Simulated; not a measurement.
# CdV3, ωPBEh: a self-consistent calculation at fixed positions

Program: an electronic-structure code (development build), plane waves with its own PAW datasets. The cell matches entry 1524556 of the Crystallography Open Database, at 1.004 times its volume per atom.

## Input

Lengths are in Å, energies in eV and positions fractional. Keys for the starting density, mixing and convergence are left out.

```yaml
crystal:
  lattice:
    - [4.949693, 0.0, 0.0]
    - [0.0, 4.949693, 0.0]
    - [0.0, 0.0, 4.949693]
  atoms:
    - { symbol: Cd, position: [0.0, 0.0, 0.0] }
    - { symbol: V, position: [0.5, 0.0, 0.5], spin: 2.0 }
    - { symbol: V, position: [0.0, 0.5, 0.5], spin: 2.0 }
    - { symbol: V, position: [0.5, 0.5, 0.0], spin: 2.0 }
kpoints:
  mp_grid: { grid: [2, 2, 2], shift: [0, 0, 0] }
magnetization:
  spin_polarized: true
scf:
  occupations: { method: gaussian, width: 0.0116 }
hamiltonian:
  pseudopotentials: { kind: paw }
  xc: wpbeh
basis:
  ecutwfc: 420
```

## Result

The hybrid ran on the mesh above. Its free energy and density were then corrected to a 4×4×4 mesh, by adding the change that a PBE run showed between the two meshes.

- Free energy: -16987.1714 eV per cell, -4246.7929 eV per atom (its zero depends on the PAW datasets)
- Valence electrons: 59
- Spin: collinear
- Total spin moment of the cell: about 3.7 μB

Electrons near each atom are the smooth valence density's integral over a sphere (radii in Å: Cd 1.40, V 1.40). The spheres may overlap, only waves up to 11 Å⁻¹ are summed, and the values aren't ionic charges. The spin moments are the program's own, from other spheres that don't overlap.

| Atom | Electrons | Spin moment, μB |
|---|---|---|
| Cd 1 | 18.57 | -0.01 |
| V 2 | 11.53 | 3.33 |
| V 3 | 11.51 | -3.12 |
| V 4 | 11.54 | 3.33 |

Long-wave Fourier components of the smooth valence density, as its integral over the cell times exp(-iG·r), in electrons:

| h k l | d, Å | Re | Im |
|---|---|---|---|
| 0 0 1 | 4.950 | 6.27 | 0.00 |
| 0 1 0 | 4.950 | 6.27 | 0.00 |
| 1 0 0 | 4.950 | 6.25 | 0.00 |
| 0 1 1 | 3.500 | 5.57 | 0.00 |
| 0 1 -1 | 3.500 | 5.60 | 0.00 |
| 1 0 1 | 3.500 | 5.63 | 0.00 |
| 1 0 -1 | 3.500 | 5.63 | 0.00 |
| 1 1 0 | 3.500 | 5.64 | 0.00 |
| 1 -1 0 | 3.500 | 5.64 | 0.00 |
| 1 1 1 | 2.858 | 37.0 | 0.00 |
| 1 1 -1 | 2.858 | 37.1 | 0.00 |
| 1 -1 1 | 2.858 | 37.1 | 0.00 |
| 1 -1 -1 | 2.858 | 37.0 | 0.00 |
| 0 0 2 | 2.475 | 33.2 | 0.00 |

This state isn't known to be the ground state.
